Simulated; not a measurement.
# Si2Ru3Hg, r2SCAN: a self-consistent calculation at fixed positions

Program: an electronic-structure code (development build), plane waves with its own PAW datasets. The cell is disordered. It was generated, and needn't be a real material.

## Input

Lengths are in Å, energies in eV and positions fractional. Keys for the starting density, mixing and convergence are left out.

```yaml
crystal:
  lattice:
    - [6.140062, -0.603955, -0.087219]
    - [-0.608137, 4.787449, -0.135505]
    - [-0.598396, -1.569407, 3.584036]
  atoms:
    - { symbol: Si, position: [0.392582, 0.016074, 0.263944] }
    - { symbol: Si, position: [0.890616, 0.071075, 0.94915] }
    - { symbol: Ru, position: [0.316864, 0.335062, 0.915543] }
    - { symbol: Ru, position: [0.763482, 0.418182, 0.672853] }
    - { symbol: Ru, position: [0.036766, 0.75033, 0.388963] }
    - { symbol: Hg, position: [0.470196, 0.745703, 0.647447] }
kpoints:
  mp_grid: { grid: [3, 4, 5], shift: [0.5, 0.0, 0.0] }
magnetization:
  spin_polarized: false
scf:
  occupations: { method: fermi_dirac }
  lower_state_search: "off"
hamiltonian:
  pseudopotentials: { kind: paw }
  xc: r2scan
basis:
  ecutwfc: 500
```

## Result

- Free energy: -32774.4887 eV per cell, -5462.4148 eV per atom (its zero depends on the PAW datasets)
- Energy extrapolated to zero smearing: -32774.3830 eV per cell
- Valence electrons: 76
- k-points at the start of the run: 31
- Spin: not polarised

Electrons near each atom are the smooth valence density's integral over a sphere (radii in Å: Si 1.40, Ru 1.40, Hg 1.40). The spheres may overlap, only waves up to 11 Å⁻¹ are summed, and the values aren't ionic charges.

| Atom | Electrons |
|---|---|
| Si 1 | 3.73 |
| Si 2 | 3.27 |
| Ru 3 | 15.12 |
| Ru 4 | 15.05 |
| Ru 5 | 15.06 |
| Hg 6 | 19.05 |

Long-wave Fourier components of the smooth valence density, as its integral over the cell times exp(-iG·r), in electrons:

| h k l | d, Å | Re | Im |
|---|---|---|---|
| 1 0 0 | 5.843 | -8.12 | -5.25 |
| 0 1 0 | 4.224 | -13.4 | 10.0 |
| 1 -1 0 | 4.044 | -0.51 | -4.86 |
| 0 1 -1 | 3.598 | -4.58 | -10.5 |
| 0 0 1 | 3.524 | -11.2 | 18.4 |
| 1 0 -1 | 3.397 | 2.24 | 8.31 |
| 1 -1 1 | 3.079 | 3.86 | 6.38 |
| 1 1 -1 | 3.049 | -28.3 | 8.72 |
| 1 1 0 | 3.021 | 3.43 | -3.99 |
| 2 0 0 | 2.921 | 4.57 | 10.7 |
| 2 -1 0 | 2.831 | 4.16 | -32.1 |
| 1 0 1 | 2.742 | -6.62 | -22.6 |
| 2 0 -1 | 2.570 | -3.04 | 12.3 |
| 1 -1 -1 | 2.371 | 18.5 | 3.40 |

This state isn't known to be the ground state.
